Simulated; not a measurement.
# F6Zr, r2SCAN: a self-consistent calculation at fixed positions

Program: an electronic-structure code (development build), plane waves with its own PAW datasets. The system is an isolated atom, molecule or cluster in a periodic box.

## Input

Lengths are in Å, energies in eV and positions fractional. Keys for the starting density, mixing and convergence are left out.

```yaml
crystal:
  lattice:
    - [12.770839, 0.0, 0.0]
    - [0.0, 13.177039, 0.0]
    - [0.0, 0.0, 13.192263]
  atoms:
    - { symbol: F, position: [0.57259259, 0.367934167, 0.477083596] }
    - { symbol: F, position: [0.620363006, 0.524946934, 0.594984302] }
    - { symbol: F, position: [0.419833089, 0.451465121, 0.632490419] }
    - { symbol: F, position: [0.573166343, 0.538656393, 0.367509581] }
    - { symbol: F, position: [0.379636994, 0.476409466, 0.41646009] }
    - { symbol: F, position: [0.428770761, 0.632065833, 0.5353698] }
    - { symbol: Zr, position: [0.504515751, 0.502242599, 0.512578264] }
kpoints:
  mp_grid: { grid: [1, 1, 1], shift: [0.0, 0.0, 0.0] }
magnetization:
  spin_polarized: false
scf:
  occupations: { method: fermi_dirac, width: 0.0315 }
  lower_state_search: "off"
hamiltonian:
  pseudopotentials: { kind: paw }
  xc: r2scan
basis:
  ecutwfc: 500
```

## Result

- Free energy: -9051.8769 eV per cell, -1293.1253 eV per atom (its zero depends on the PAW datasets)
- Energy extrapolated to zero smearing: -9051.8166 eV per cell
- Valence electrons: 54
- k-points at the start of the run: 1
- Spin: not polarised

Electrons near each atom are the smooth valence density's integral over a sphere (radii in Å: F 0.96, Zr 1.40). The spheres may overlap, only waves up to 11 Å⁻¹ are summed, and the values aren't ionic charges.

| Atom | Electrons |
|---|---|
| F 1 | 6.59 |
| F 2 | 6.72 |
| F 3 | 6.59 |
| F 4 | 6.52 |
| F 5 | 6.56 |
| F 6 | 6.62 |
| Zr 7 | 10.54 |

Long-wave Fourier components of the smooth valence density, as its integral over the cell times exp(-iG·r), in electrons:

| h k l | d, Å | Re | Im |
|---|---|---|---|
| 0 0 1 | 13.192 | -45.8 | 1.84 |
| 0 1 0 | 13.177 | -47.6 | -0.22 |
| 1 0 0 | 12.771 | -46.0 | 0.08 |
| 0 1 1 | 9.323 | 39.7 | -1.33 |
| 0 1 -1 | 9.323 | 40.2 | 1.73 |
| 1 0 1 | 9.176 | 39.9 | -1.54 |
| 1 0 -1 | 9.176 | 38.4 | 1.49 |
| 1 1 0 | 9.171 | 41.7 | 0.01 |
| 1 -1 0 | 9.171 | 39.1 | -0.25 |
| 1 1 1 | 7.530 | -36.2 | 1.04 |
| 1 1 -1 | 7.530 | -35.8 | -1.23 |
| 1 -1 1 | 7.530 | -32.4 | 1.50 |
| 1 -1 -1 | 7.530 | -31.7 | -1.20 |
| 0 0 2 | 6.596 | 26.4 | -2.96 |

This state isn't known to be the ground state.
